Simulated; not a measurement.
# NaVO2, r2SCAN with spin-orbit coupling: a self-consistent calculation at fixed positions

Program: an electronic-structure code (development build), plane waves with its own PAW datasets. The cell is a known structure type with other elements put in, at an estimated volume. It was generated, and needn't be a real material.

## Input

Lengths are in Å, energies in eV and positions fractional. Keys for the starting density, mixing and convergence are left out.

```yaml
crystal:
  lattice:
    - [1.418564, 2.457024, 0.0]
    - [-1.418564, 2.457024, 0.0]
    - [0.0, -1.638016, 5.236351]
  atoms:
    - { symbol: Na, position: [0.0, 0.0, 0.0] }
    - { symbol: V, position: [0.5, 0.5, 0.5], spin: 2, spin_axis: [0.0, -0.29855, 0.95439] }
    - { symbol: O, position: [0.228, 0.228, 0.684] }
    - { symbol: O, position: [0.772, 0.772, 0.316] }
kpoints:
  mp_grid: { grid: [7, 7, 4], shift: [0.0, 0.0, 0.0] }
magnetization:
  noncollinear: true
  spin_orbit: true
scf:
  occupations: { method: fermi_dirac }
hamiltonian:
  pseudopotentials: { kind: paw_fr }
  xc: r2scan
basis:
  ecutwfc: 500
```

## Result

- Free energy: -5545.3048 eV per cell, -1386.3262 eV per atom (its zero depends on the PAW datasets)
- Energy extrapolated to zero smearing: -5545.2735 eV per cell
- Valence electrons: 34
- k-points at the start of the run: 60
- Spin: spinor wavefunctions
- Total spin moment of the cell: about (0.0, -0.6, 1.9) μB

Electrons near each atom are the smooth valence density's integral over a sphere (radii in Å: Na 1.40, V 1.40, O 0.95). The spheres may overlap, only waves up to 11 Å⁻¹ are summed, and the values aren't ionic charges. The spin moments are the program's own, under a smooth weight round each atom that overlaps its neighbours', so an atom can show some of a neighbour's spin and they needn't add up to the total.

| Atom | Electrons | Spin moment (x, y, z), μB |
|---|---|---|
| Na 1 | 8.64 | 0.00, -0.01, 0.02 |
| V 2 | 14.00 | 0.00, -0.49, 1.58 |
| O 3 | 5.93 | 0.00, -0.11, 0.36 |
| O 4 | 5.93 | 0.00, -0.11, 0.36 |

Long-wave Fourier components of the smooth valence density, as its integral over the cell times exp(-iG·r), in electrons:

| h k l | d, Å | Re | Im |
|---|---|---|---|
| 0 0 1 | 5.236 | -7.49 | 0.00 |
| 0 0 2 | 2.618 | 8.13 | 0.00 |
| 0 1 0 | 2.428 | 0.07 | 0.00 |
| 1 0 0 | 2.428 | 0.07 | 0.00 |
| 1 1 -1 | 2.428 | 0.07 | 0.00 |
| 0 1 -1 | 2.345 | 5.56 | 0.00 |
| 1 0 -1 | 2.345 | 5.56 | 0.00 |
| 1 1 0 | 2.345 | 5.56 | 0.00 |
| 0 1 1 | 2.083 | 17.1 | 0.00 |
| 1 0 1 | 2.083 | 17.1 | 0.00 |
| 1 1 -2 | 2.083 | 17.1 | 0.00 |
| 0 1 -2 | 1.935 | 3.37 | 0.00 |
| 1 0 -2 | 1.935 | 3.37 | 0.00 |
| 1 1 1 | 1.935 | 3.37 | 0.00 |

This state isn't known to be the ground state.
